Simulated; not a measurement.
# Pd3BNd, r2SCAN: a self-consistent calculation at fixed positions

Program: an electronic-structure code (development build), plane waves with its own PAW datasets. The cell is a known structure type with other elements put in, then strained and with its atoms displaced. It was generated, and needn't be a real material.

## Input

Lengths are in Å, energies in eV and positions fractional. Keys for the starting density, mixing and convergence are left out.

```yaml
crystal:
  lattice:
    - [3.940452, 0.100108, 0.114755]
    - [0.100108, 4.030689, -0.097132]
    - [0.145205, -0.122906, 4.974067]
  atoms:
    - { symbol: Pd, position: [0.550552, 0.486902, 0.116189] }
    - { symbol: B, position: [0.482061, 0.471524, 0.670598] }
    - { symbol: Pd, position: [0.999575, 0.51596, 0.505599] }
    - { symbol: Pd, position: [0.486393, 0.018029, 0.497462] }
    - { symbol: Nd, position: [0.027591, 0.992487, 0.980526] }
kpoints:
  mp_grid: { grid: [5, 5, 4], shift: [0.0, 0.0, 0.5] }
magnetization:
  spin_polarized: false
scf:
  occupations: { method: methfessel_paxton, width: 0.2059 }
hamiltonian:
  pseudopotentials: { kind: paw }
  xc: r2scan
basis:
  ecutwfc: 500
```

## Result

- Free energy: -28458.9937 eV per cell, -5691.7987 eV per atom (its zero depends on the PAW datasets)
- Energy extrapolated to zero smearing: -28458.9706 eV per cell
- Valence electrons: 71
- k-points at the start of the run: 50
- Spin: not polarised

Electrons near each atom are the smooth valence density's integral over a sphere (radii in Å: Pd 1.40, B 1.15, Nd 1.40). The spheres may overlap, only waves up to 11 Å⁻¹ are summed, and the values aren't ionic charges.

| Atom | Electrons |
|---|---|
| Pd 1 | 17.56 |
| B 2 | 3.00 |
| Pd 3 | 17.59 |
| Pd 4 | 17.61 |
| Nd 5 | 11.60 |

Long-wave Fourier components of the smooth valence density, as its integral over the cell times exp(-iG·r), in electrons:

| h k l | d, Å | Re | Im |
|---|---|---|---|
| 0 0 1 | 4.963 | -10.0 | -6.59 |
| 0 1 0 | 4.023 | -7.06 | -1.28 |
| 1 0 0 | 3.931 | -6.44 | 1.47 |
| 0 1 -1 | 3.206 | -0.93 | -7.18 |
| 1 0 1 | 3.176 | 1.62 | 10.6 |
| 0 1 1 | 3.050 | -2.15 | 6.72 |
| 1 0 -1 | 2.995 | -4.05 | -4.90 |
| 1 1 0 | 2.888 | -4.15 | -1.61 |
| 1 -1 0 | 2.741 | -4.57 | -8.83 |
| 1 1 1 | 2.505 | 29.6 | -8.93 |
| 1 1 -1 | 2.488 | 32.8 | 1.44 |
| 0 0 2 | 2.482 | 24.9 | -9.70 |
| 1 -1 1 | 2.481 | 28.0 | -5.73 |
| 1 -1 -1 | 2.325 | 30.2 | 3.72 |

This state isn't known to be the ground state.
